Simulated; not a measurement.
# TeI, a composed functional: a self-consistent calculation at fixed positions

Program: an electronic-structure code (development build), plane waves with its own PAW datasets. The system is an isolated atom, molecule or cluster in a periodic box.

## Input

Lengths are in Å, energies in eV and positions fractional. Keys for the starting density, mixing and convergence are left out.

```yaml
crystal:
  lattice:
    - [11.712302, 0.0, 0.0]
    - [0.0, 14.460739, 0.0]
    - [0.0, 0.0, 11.508627]
  atoms:
    - { symbol: Te, position: [0.79641, 0.576624, 0.709327] }
    - { symbol: I, position: [0.829604, 0.810283, 0.643874] }
kpoints:
  mp_grid: { grid: [1, 1, 1], shift: [0.0, 0.0, 0.0] }
magnetization:
  spin_polarized: false
scf:
  occupations: { method: fermi_dirac }
  lower_state_search: "off"
hamiltonian:
  pseudopotentials: { kind: paw }
  xc: { exchange: r2scan, correlation: pbe }
basis:
  ecutwfc: 500
```

## Result

- Free energy: -14518.9028 eV per cell, -7259.4514 eV per atom (its zero depends on the PAW datasets)
- Energy extrapolated to zero smearing: -14518.7891 eV per cell
- Valence electrons: 33
- k-points at the start of the run: 1
- Spin: not polarised

Electrons near each atom are the smooth valence density's integral over a sphere (radii in Å: Te 1.40, I 1.40). The spheres may overlap, only waves up to 11 Å⁻¹ are summed, and the values aren't ionic charges.

| Atom | Electrons |
|---|---|
| Te 1 | 13.74 |
| I 2 | 14.90 |

Long-wave Fourier components of the smooth valence density, as its integral over the cell times exp(-iG·r), in electrons:

| h k l | d, Å | Re | Im |
|---|---|---|---|
| 0 1 0 | 14.461 | -7.59 | 22.7 |
| 1 0 0 | 11.712 | 12.2 | 28.9 |
| 0 0 1 | 11.509 | -14.0 | 27.5 |
| 1 1 0 | 9.101 | -20.6 | 1.69 |
| 1 -1 0 | 9.101 | 18.7 | -16.5 |
| 0 1 1 | 9.005 | -18.6 | -18.9 |
| 0 1 -1 | 9.005 | 18.0 | -2.84 |
| 1 0 1 | 8.209 | -30.0 | -2.08 |
| 1 0 -1 | 8.209 | 18.6 | -22.0 |
| 0 2 0 | 7.230 | -3.11 | -1.25 |
| 1 1 1 | 7.139 | 9.10 | -22.0 |
| 1 1 -1 | 7.139 | 8.03 | 12.6 |
| 1 -1 1 | 7.139 | 4.88 | 19.3 |
| 1 -1 -1 | 7.139 | -25.0 | -9.85 |

This state isn't known to be the ground state.
